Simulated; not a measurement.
# CaB2, PBE: a self-consistent calculation at fixed positions

Program: an electronic-structure code (development build), plane waves with its own PAW datasets. The cell is a known structure type with other elements put in, then strained and with its atoms displaced. It was generated, and needn't be a real material.

## Input

Lengths are in Å, energies in eV and positions fractional. Keys for the starting density, mixing and convergence are left out.

```yaml
crystal:
  lattice:
    - [0.016187, 3.083157, -0.011679]
    - [3.060771, 0.016187, -0.004416]
    - [1.543895, 1.563998, -3.805586]
  atoms:
    - { symbol: Ca, position: [0.970055, 0.991769, 0.008945] }
    - { symbol: B, position: [0.306888, 0.356785, 0.344408] }
    - { symbol: B, position: [0.639166, 0.677196, 0.647823] }
kpoints:
  mp_grid: { grid: [6, 6, 5], shift: [0.0, 0.5, 0.0] }
magnetization:
  spin_polarized: false
scf:
  occupations: { method: fermi_dirac }
  lower_state_search: "off"
hamiltonian:
  pseudopotentials: { kind: paw }
  xc: pbe
basis:
  ecutwfc: 420
```

## Result

- Free energy: -2123.7033 eV per cell, -707.9011 eV per atom (its zero depends on the PAW datasets)
- Energy extrapolated to zero smearing: -2123.6736 eV per cell
- Valence electrons: 16
- k-points at the start of the run: 90
- Spin: not polarised

Electrons near each atom are the smooth valence density's integral over a sphere (radii in Å: Ca 1.40, B 1.15). The spheres may overlap, only waves up to 11 Å⁻¹ are summed, and the values aren't ionic charges.

| Atom | Electrons |
|---|---|
| Ca 1 | 9.03 |
| B 2 | 2.45 |
| B 3 | 2.43 |

Long-wave Fourier components of the smooth valence density, as its integral over the cell times exp(-iG·r), in electrons:

| h k l | d, Å | Re | Im |
|---|---|---|---|
| 0 0 1 | 3.797 | 4.64 | -0.44 |
| 1 0 1 | 2.864 | 4.39 | 0.52 |
| 1 0 0 | 2.849 | 4.09 | 0.80 |
| 0 1 1 | 2.842 | 4.47 | 0.06 |
| 0 1 0 | 2.836 | 4.08 | 0.43 |
| 1 1 1 | 2.184 | 5.22 | 0.84 |
| 1 -1 0 | 2.161 | 5.10 | 0.88 |
| 1 0 2 | 1.964 | 4.18 | 0.44 |
| 0 1 2 | 1.954 | 4.15 | -0.25 |
| 1 0 -1 | 1.949 | 4.03 | 0.92 |
| 0 1 -1 | 1.948 | 4.11 | 0.26 |
| 1 1 2 | 1.899 | 2.97 | 0.38 |
| 0 0 2 | 1.899 | 3.05 | -0.37 |
| 1 1 0 | 1.887 | 3.03 | 0.77 |

This state isn't known to be the ground state.
